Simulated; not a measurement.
# HfPt, PBE: a self-consistent calculation at fixed positions

Program: an electronic-structure code (development build), plane waves with its own PAW datasets. The cell is a known structure type with other elements put in, at an estimated volume. It was generated, and needn't be a real material.

## Input

Lengths are in Å, energies in eV and positions fractional. Keys for the starting density, mixing and convergence are left out.

```yaml
crystal:
  lattice:
    - [0.0, 2.545104, 2.545104]
    - [2.545104, 0.0, 2.545104]
    - [2.545104, 2.545104, 0.0]
  atoms:
    - { symbol: Hf, position: [0.0, 0.0, 0.0] }
    - { symbol: Pt, position: [0.5, 0.5, 0.5] }
kpoints:
  mp_grid: { grid: [6, 6, 6], shift: [0.0, 0.0, 0.0] }
magnetization:
  spin_polarized: false
scf:
  occupations: { method: gaussian, width: 0.0322 }
  lower_state_search: "off"
hamiltonian:
  pseudopotentials: { kind: paw }
  xc: pbe
basis:
  ecutwfc: 420
```

## Result

- Free energy: -28244.8241 eV per cell, -14122.4120 eV per atom (its zero depends on the PAW datasets)
- Energy extrapolated to zero smearing: -28244.8229 eV per cell
- Valence electrons: 44
- k-points at the start of the run: 16
- Spin: not polarised

Electrons near each atom are the smooth valence density's integral over a sphere (radii in Å: Hf 1.40, Pt 1.40). The spheres may overlap, only waves up to 11 Å⁻¹ are summed, and the values aren't ionic charges.

| Atom | Electrons |
|---|---|
| Hf 1 | 24.55 |
| Pt 2 | 17.64 |

Long-wave Fourier components of the smooth valence density, as the integral over the cell of the density times exp(-iG·r), in electrons:

| h k l | d, Å | Re | Im |
|---|---|---|---|
| 0 0 1 | 2.939 | 6.50 | 0.00 |
| 0 1 0 | 2.939 | 6.50 | 0.00 |
| 1 0 0 | 2.939 | 6.50 | 0.00 |
| 1 1 1 | 2.939 | 6.50 | 0.00 |
| 0 1 1 | 2.545 | 24.5 | 0.00 |
| 1 0 1 | 2.545 | 24.5 | 0.00 |
| 1 1 0 | 2.545 | 24.5 | 0.00 |
| 1 2 1 | 1.800 | 15.8 | 0.00 |
| 2 1 1 | 1.800 | 15.8 | 0.00 |
| 0 1 -1 | 1.800 | 15.8 | 0.00 |
| 1 0 -1 | 1.800 | 15.8 | 0.00 |
| 1 1 2 | 1.800 | 15.8 | 0.00 |
| 1 -1 0 | 1.800 | 15.8 | 0.00 |
| 0 1 2 | 1.535 | 4.67 | 0.00 |

This state isn't known to be the ground state.
